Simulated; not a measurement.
# Pb4S8, r2SCAN: a self-consistent calculation at fixed positions

Program: an electronic-structure code (development build), plane waves with its own PAW datasets. The cell is a known structure type with other elements put in, at an estimated volume. It was generated, and needn't be a real material.

## Input

Lengths are in Å, energies in eV and positions fractional. Keys for the starting density, mixing and convergence are left out.

```yaml
crystal:
  lattice:
    - [0.0, 5.914366, 0.0]
    - [7.145543, -2.957183, 0.0]
    - [1.97067, 0.0, -6.123957]
  atoms:
    - { symbol: Pb, position: [0.5, 0.5, 0.0] }
    - { symbol: Pb, position: [0.0, 0.5, 0.5] }
    - { symbol: Pb, position: [0.268, 0.0, 0.75] }
    - { symbol: Pb, position: [0.732, 0.0, 0.25] }
    - { symbol: S, position: [0.2417, 0.3574, 0.348] }
    - { symbol: S, position: [0.8843, 0.6426, 0.152] }
    - { symbol: S, position: [0.7583, 0.6426, 0.652] }
    - { symbol: S, position: [0.1157, 0.3574, 0.848] }
    - { symbol: S, position: [0.5093, 0.1866, 0.027] }
    - { symbol: S, position: [0.3227, 0.8134, 0.473] }
    - { symbol: S, position: [0.4907, 0.8134, 0.973] }
    - { symbol: S, position: [0.6773, 0.1866, 0.527] }
kpoints:
  mp_grid: { grid: [4, 3, 3], shift: [0.0, 0.0, 0.5] }
magnetization:
  spin_polarized: false
scf:
  occupations: { method: fermi_dirac }
  lower_state_search: "off"
hamiltonian:
  pseudopotentials: { kind: paw }
  xc: r2scan
basis:
  ecutwfc: 500
```

## Result

- Free energy: -54923.9674 eV per cell, -4576.9973 eV per atom (its zero depends on the PAW datasets)
- Energy extrapolated to zero smearing: -54923.7811 eV per cell
- Valence electrons: 104
- k-points at the start of the run: 19
- Spin: not polarised

Electrons near each atom are the smooth valence density's integral over a sphere (radii in Å: Pb 1.40, S 1.32). The spheres may overlap, only waves up to 11 Å⁻¹ are summed, and the values aren't ionic charges.

| Atom | Electrons |
|---|---|
| Pb 1 | 12.43 |
| Pb 2 | 12.43 |
| Pb 3 | 12.05 |
| Pb 4 | 12.05 |
| S 5 | 5.36 |
| S 6 | 5.36 |
| S 7 | 5.36 |
| S 8 | 5.36 |
| S 9 | 5.44 |
| S 10 | 5.44 |
| S 11 | 5.44 |
| S 12 | 5.44 |

Long-wave Fourier components of the smooth valence density, as its integral over the cell times exp(-iG·r), in electrons:

| h k l | d, Å | Re | Im |
|---|---|---|---|
| 0 1 0 | 6.802 | -4.84 | 0.00 |
| 1 0 0 | 5.424 | -8.44 | 0.00 |
| 1 -1 0 | 5.424 | -8.44 | 0.00 |
| 1 0 1 | 4.331 | -4.59 | 0.00 |
| 1 -1 -1 | 4.331 | 4.59 | 0.00 |
| 1 0 -1 | 3.834 | -34.5 | 0.00 |
| 1 -1 1 | 3.834 | 34.4 | 0.00 |
| 1 1 0 | 3.599 | -11.9 | 0.00 |
| 1 -2 0 | 3.599 | -11.9 | 0.00 |
| 1 1 1 | 3.496 | 31.1 | 0.00 |
| 1 -2 -1 | 3.496 | -31.1 | 0.00 |
| 0 2 0 | 3.401 | 21.8 | 0.00 |
| 0 1 2 | 3.180 | -20.0 | 0.00 |
| 0 0 2 | 3.062 | 6.44 | 0.00 |

This state isn't known to be the ground state.
